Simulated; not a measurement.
# LuN3, r2SCAN: a self-consistent calculation at fixed positions

Program: an electronic-structure code (development build), plane waves with its own PAW datasets. The cell is a known structure type with other elements put in, at an estimated volume. It was generated, and needn't be a real material.

## Input

Lengths are in Å, energies in eV and positions fractional. Keys for the starting density, mixing and convergence are left out.

```yaml
crystal:
  lattice:
    - [3.557069, 0.0, 0.0]
    - [0.0, 3.557069, 0.0]
    - [0.0, 0.0, 3.557069]
  atoms:
    - { symbol: Lu, position: [0.0, 0.0, 0.0] }
    - { symbol: "N", position: [0.0, 0.5, 0.5] }
    - { symbol: "N", position: [0.5, 0.0, 0.5] }
    - { symbol: "N", position: [0.5, 0.5, 0.0] }
kpoints:
  mp_grid: { grid: [5, 5, 5], shift: [0.5, 0.5, 0.5] }
magnetization:
  spin_polarized: false
scf:
  occupations: { method: fermi_dirac }
  lower_state_search: "off"
hamiltonian:
  pseudopotentials: { kind: paw }
  xc: r2scan
basis:
  ecutwfc: 500
```

## Result

- Free energy: -15893.5931 eV per cell, -3973.3983 eV per atom (its zero depends on the PAW datasets)
- Energy extrapolated to zero smearing: -15893.5637 eV per cell
- Valence electrons: 40
- k-points at the start of the run: 10
- Spin: not polarised

Electrons near each atom are the smooth valence density's integral over a sphere (radii in Å: Lu 1.40, N 1.02). The spheres may overlap, only waves up to 11 Å⁻¹ are summed, and the values aren't ionic charges.

| Atom | Electrons |
|---|---|
| Lu 1 | 22.90 |
| N 2 | 4.41 |
| N 3 | 4.41 |
| N 4 | 4.41 |

Long-wave Fourier components of the smooth valence density, as its integral over the cell times exp(-iG·r), in electrons:

| h k l | d, Å | Re | Im |
|---|---|---|---|
| 0 0 1 | 3.557 | 15.1 | 0.00 |
| 0 1 0 | 3.557 | 15.1 | 0.00 |
| 1 0 0 | 3.557 | 15.1 | 0.00 |
| 0 1 1 | 2.515 | 12.5 | 0.00 |
| 0 1 -1 | 2.515 | 12.5 | 0.00 |
| 1 0 1 | 2.515 | 12.5 | 0.00 |
| 1 0 -1 | 2.515 | 12.5 | 0.00 |
| 1 1 0 | 2.515 | 12.5 | 0.00 |
| 1 -1 0 | 2.515 | 12.5 | 0.00 |
| 1 1 1 | 2.054 | 19.0 | 0.00 |
| 1 1 -1 | 2.054 | 19.0 | 0.00 |
| 1 -1 1 | 2.054 | 19.0 | 0.00 |
| 1 -1 -1 | 2.054 | 19.0 | 0.00 |
| 0 0 2 | 1.778 | 15.5 | 0.00 |

This state isn't known to be the ground state.
